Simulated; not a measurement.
# F12Rb4K2Cr2, PBE: a self-consistent calculation at fixed positions

Program: an electronic-structure code (development build), plane waves with its own PAW datasets. The cell is a slab in vacuum. It was generated, and needn't be a real material.

## Input

Lengths are in Å, energies in eV and positions fractional. Keys for the starting density, mixing and convergence are left out.

```yaml
crystal:
  lattice:
    - [6.427815, 0.0, 0.0]
    - [-3.497158, -5.510098, 0.0]
    - [0.0, 0.0, 22.525024]
  atoms:
    - { symbol: F, position: [0.077987, 0.347508, 0.095467] }
    - { symbol: F, position: [0.691733, 0.630767, 0.327006] }
    - { symbol: F, position: [0.898498, 0.016417, 0.197823] }
    - { symbol: F, position: [0.524199, 0.303067, 0.429181] }
    - { symbol: F, position: [0.463436, 0.022421, 0.198101] }
    - { symbol: F, position: [0.080784, 0.300873, 0.429858] }
    - { symbol: F, position: [0.635446, 0.33944, 0.094714] }
    - { symbol: F, position: [0.247883, 0.62079, 0.32783] }
    - { symbol: F, position: [0.897225, 0.460963, 0.194459] }
    - { symbol: F, position: [0.521411, 0.738368, 0.428044] }
    - { symbol: F, position: [0.623758, 0.891885, 0.095816] }
    - { symbol: F, position: [0.254937, 0.179834, 0.326053] }
    - { symbol: Rb, position: [0.424716, 0.502428, 0.201526] }
    - { symbol: Rb, position: [0.036766, 0.78207, 0.437022] }
    - { symbol: Rb, position: [0.107527, 0.857827, 0.089447] }
    - { symbol: Rb, position: [0.723271, 0.136734, 0.321958] }
    - { symbol: K, position: [0.455864, 0.539524, 0.029391] }
    - { symbol: K, position: [0.064578, 0.814531, 0.262505] }
    - { symbol: Cr, position: [0.767144, 0.172803, 0.145028] }
    - { symbol: Cr, position: [0.379357, 0.461903, 0.378196] }
kpoints:
  mp_grid: { grid: [4, 3, 1], shift: [0.5, 0.5, 0.0] }
magnetization:
  spin_polarized: false
scf:
  occupations: { method: fermi_dirac }
  lower_state_search: "off"
hamiltonian:
  pseudopotentials: { kind: paw }
  xc: pbe
basis:
  ecutwfc: 420
```

## Result

- Free energy: -32617.3932 eV per cell, -1630.8697 eV per atom (its zero depends on the PAW datasets)
- Energy extrapolated to zero smearing: -32616.9664 eV per cell
- Valence electrons: 166
- k-points at the start of the run: 6
- Spin: not polarised

Electrons near each atom are the smooth valence density's integral over a sphere (radii in Å: F 0.96, Rb 1.40, K 1.40, Cr 1.40). The spheres may overlap, only waves up to 11 Å⁻¹ are summed, and the values aren't ionic charges.

| Atom | Electrons |
|---|---|
| F 1 | 6.68 |
| F 2 | 6.68 |
| F 3 | 6.68 |
| F 4 | 6.63 |
| F 5 | 6.67 |
| F 6 | 6.64 |
| F 7 | 6.68 |
| F 8 | 6.68 |
| F 9 | 6.70 |
| F 10 | 6.66 |
| F 11 | 6.71 |
| F 12 | 6.69 |
| Rb 13 | 7.44 |
| Rb 14 | 7.42 |
| Rb 15 | 7.43 |
| Rb 16 | 7.43 |
| K 17 | 7.85 |
| K 18 | 7.92 |
| Cr 19 | 13.72 |
| Cr 20 | 13.66 |

Long-wave Fourier components of the smooth valence density, as its integral over the cell times exp(-iG·r), in electrons:

| h k l | d, Å | Re | Im |
|---|---|---|---|
| 0 0 1 | 22.525 | -0.04 | -115 |
| 0 0 2 | 11.262 | -13.4 | -0.15 |
| 0 0 3 | 7.508 | -3.54 | -46.1 |
| 1 -1 0 | 5.675 | 6.99 | 14.2 |
| 0 0 4 | 5.631 | -35.2 | 7.58 |
| 0 1 0 | 5.510 | -13.6 | -11.0 |
| 1 -1 1 | 5.503 | -6.83 | 3.53 |
| 1 -1 -1 | 5.503 | -23.4 | 3.94 |
| 1 0 0 | 5.427 | -11.9 | 1.40 |
| 0 1 1 | 5.352 | 1.67 | -1.30 |
| 0 1 -1 | 5.352 | 19.4 | -9.86 |
| 1 0 1 | 5.276 | 7.07 | 21.8 |
| 1 0 -1 | 5.276 | -0.26 | 13.1 |
| 1 -1 2 | 5.068 | 11.8 | 30.3 |

This state isn't known to be the ground state.
